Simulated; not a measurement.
# P4La3, PBE: a self-consistent calculation at fixed positions

Program: an electronic-structure code (development build), plane waves with its own PAW datasets. The cell is a crystal's, with a point defect. It was generated, and needn't be a real material.

## Input

Lengths are in Å, energies in eV and positions fractional. Keys for the starting density, mixing and convergence are left out.

```yaml
crystal:
  lattice:
    - [-2.842619, 2.957978, 5.946452]
    - [3.080867, -3.02068, 6.096927]
    - [3.047791, 3.075377, 0.043887]
  atoms:
    - { symbol: P, position: [0.225431, 0.260834, 0.980443] }
    - { symbol: P, position: [0.25649, 0.739285, 0.510359] }
    - { symbol: P, position: [0.780305, 0.257671, 0.510779] }
    - { symbol: P, position: [0.738472, 0.7544, 0.996325] }
    - { symbol: La, position: [0.996173, 0.012631, 0.950805] }
    - { symbol: La, position: [0.00298, 0.494485, 0.547136] }
    - { symbol: La, position: [0.478558, 0.49281, 0.976548] }
kpoints:
  mp_grid: { grid: [3, 3, 4], shift: [0.5, 0.5, 0.0] }
magnetization:
  spin_polarized: true
scf:
  occupations: { method: cold, width: 0.0345 }
hamiltonian:
  pseudopotentials: { kind: paw }
  xc: pbe
total_charge: -1
basis:
  ecutwfc: 420
```

## Result

- Free energy: -21771.6300 eV per cell, -3110.2329 eV per atom (its zero depends on the PAW datasets)
- Energy extrapolated to zero smearing: -21771.6300 eV per cell
- Valence electrons: 54
- k-points at the start of the run: 19
- Spin: collinear
- Total spin moment of the cell: about 1.8 μB

Electrons near each atom are the smooth valence density's integral over a sphere (radii in Å: P 1.39, La 1.40). The spheres may overlap, only waves up to 11 Å⁻¹ are summed, and the values aren't ionic charges. The spin moments are the program's own, from other spheres that don't overlap.

| Atom | Electrons | Spin moment, μB |
|---|---|---|
| P 1 | 4.50 | 0.25 |
| P 2 | 4.49 | 0.15 |
| P 3 | 4.57 | 0.11 |
| P 4 | 4.24 | 0.60 |
| La 5 | 8.26 | 0.02 |
| La 6 | 8.34 | 0.08 |
| La 7 | 8.23 | 0.02 |

Long-wave Fourier components of the smooth valence density, as its integral over the cell times exp(-iG·r), in electrons:

| h k l | d, Å | Re | Im |
|---|---|---|---|
| 0 1 0 | 7.013 | -9.50 | -1.44 |
| 1 0 0 | 6.782 | 9.76 | -1.19 |
| 1 1 0 | 6.018 | 7.88 | -0.52 |
| 0 0 1 | 4.329 | 6.13 | 5.77 |
| 1 -1 0 | 4.206 | 5.98 | 3.40 |
| 0 1 1 | 3.690 | 5.59 | -1.28 |
| 1 0 1 | 3.682 | -5.02 | 2.07 |
| 0 1 -1 | 3.677 | 4.53 | 0.34 |
| 1 2 0 | 3.672 | 4.33 | -1.46 |
| 1 0 -1 | 3.617 | -5.61 | -2.98 |
| 2 1 0 | 3.572 | -4.09 | -1.98 |
| 1 1 1 | 3.549 | 4.99 | 1.72 |
| 0 2 0 | 3.507 | 5.38 | 0.35 |
| 1 1 -1 | 3.480 | 4.85 | 0.11 |

This state isn't known to be the ground state.
